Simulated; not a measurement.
# Mg2Na2N6B2, PBE: a self-consistent calculation at fixed positions

Program: an electronic-structure code (development build), plane waves with its own PAW datasets. The cell is a known structure type with other elements put in, at an estimated volume. It was generated, and needn't be a real material.

## Input

Lengths are in Å, energies in eV and positions fractional. Keys for the starting density, mixing and convergence are left out.

```yaml
crystal:
  lattice:
    - [5.065025, 0.0, 0.0]
    - [2.532513, -4.445893, 0.0]
    - [0.940737, 0.0, -5.50574]
  atoms:
    - { symbol: Mg, position: [0.0, 0.0, 0.0] }
    - { symbol: Mg, position: [0.0, 0.0, 0.5] }
    - { symbol: Na, position: [0.336, 0.328, 0.75] }
    - { symbol: Na, position: [0.664, 0.672, 0.25] }
    - { symbol: "N", position: [0.81533, 0.82252, 0.79396] }
    - { symbol: "N", position: [0.36215, 0.82252, 0.70604] }
    - { symbol: "N", position: [0.18467, 0.17748, 0.20604] }
    - { symbol: "N", position: [0.63785, 0.17748, 0.29396] }
    - { symbol: "N", position: [0.8206, 0.3588, 0.75] }
    - { symbol: "N", position: [0.1794, 0.6412, 0.25] }
    - { symbol: B, position: [0.6698, 0.6604, 0.75] }
    - { symbol: B, position: [0.3302, 0.3396, 0.25] }
kpoints:
  mp_grid: { grid: [4, 4, 3], shift: [0.0, 0.0, 0.5] }
magnetization:
  spin_polarized: false
scf:
  occupations: { method: fermi_dirac }
  lower_state_search: "off"
hamiltonian:
  pseudopotentials: { kind: paw }
  xc: pbe
basis:
  ecutwfc: 420
```

## Result

- Free energy: -9435.9388 eV per cell, -786.3282 eV per atom (its zero depends on the PAW datasets)
- Energy extrapolated to zero smearing: -9435.8042 eV per cell
- Valence electrons: 74
- k-points at the start of the run: 17
- Spin: not polarised

Electrons near each atom are the smooth valence density's integral over a sphere (radii in Å: Mg 1.40, Na 1.40, N 1.02, B 1.15). The spheres may overlap, only waves up to 11 Å⁻¹ are summed, and the values aren't ionic charges.

| Atom | Electrons |
|---|---|
| Mg 1 | 9.81 |
| Mg 2 | 9.81 |
| Na 3 | 8.40 |
| Na 4 | 8.40 |
| N 5 | 4.93 |
| N 6 | 4.93 |
| N 7 | 4.93 |
| N 8 | 4.93 |
| N 9 | 5.01 |
| N 10 | 5.01 |
| B 11 | 5.11 |
| B 12 | 5.11 |

Long-wave Fourier components of the smooth valence density, as its integral over the cell times exp(-iG·r), in electrons:

| h k l | d, Å | Re | Im |
|---|---|---|---|
| 0 1 0 | 4.446 | 9.45 | 0.00 |
| 1 0 0 | 4.353 | 8.35 | 0.00 |
| 1 1 0 | 4.353 | 8.35 | 0.00 |
| 1 0 1 | 3.688 | 3.33 | 0.00 |
| 1 1 1 | 3.688 | -3.33 | 0.00 |
| 0 1 1 | 3.459 | 2.54 | 0.00 |
| 0 1 -1 | 3.459 | -2.54 | 0.00 |
| 1 0 -1 | 3.194 | 0.47 | 0.00 |
| 1 1 -1 | 3.194 | -0.47 | 0.00 |
| 0 0 2 | 2.753 | -18.5 | 0.00 |
| 1 -1 0 | 2.549 | 22.1 | 0.00 |
| 1 2 0 | 2.549 | 22.1 | 0.00 |
| 1 0 2 | 2.498 | 14.0 | 0.00 |
| 1 1 2 | 2.498 | 14.0 | 0.00 |

This state isn't known to be the ground state.
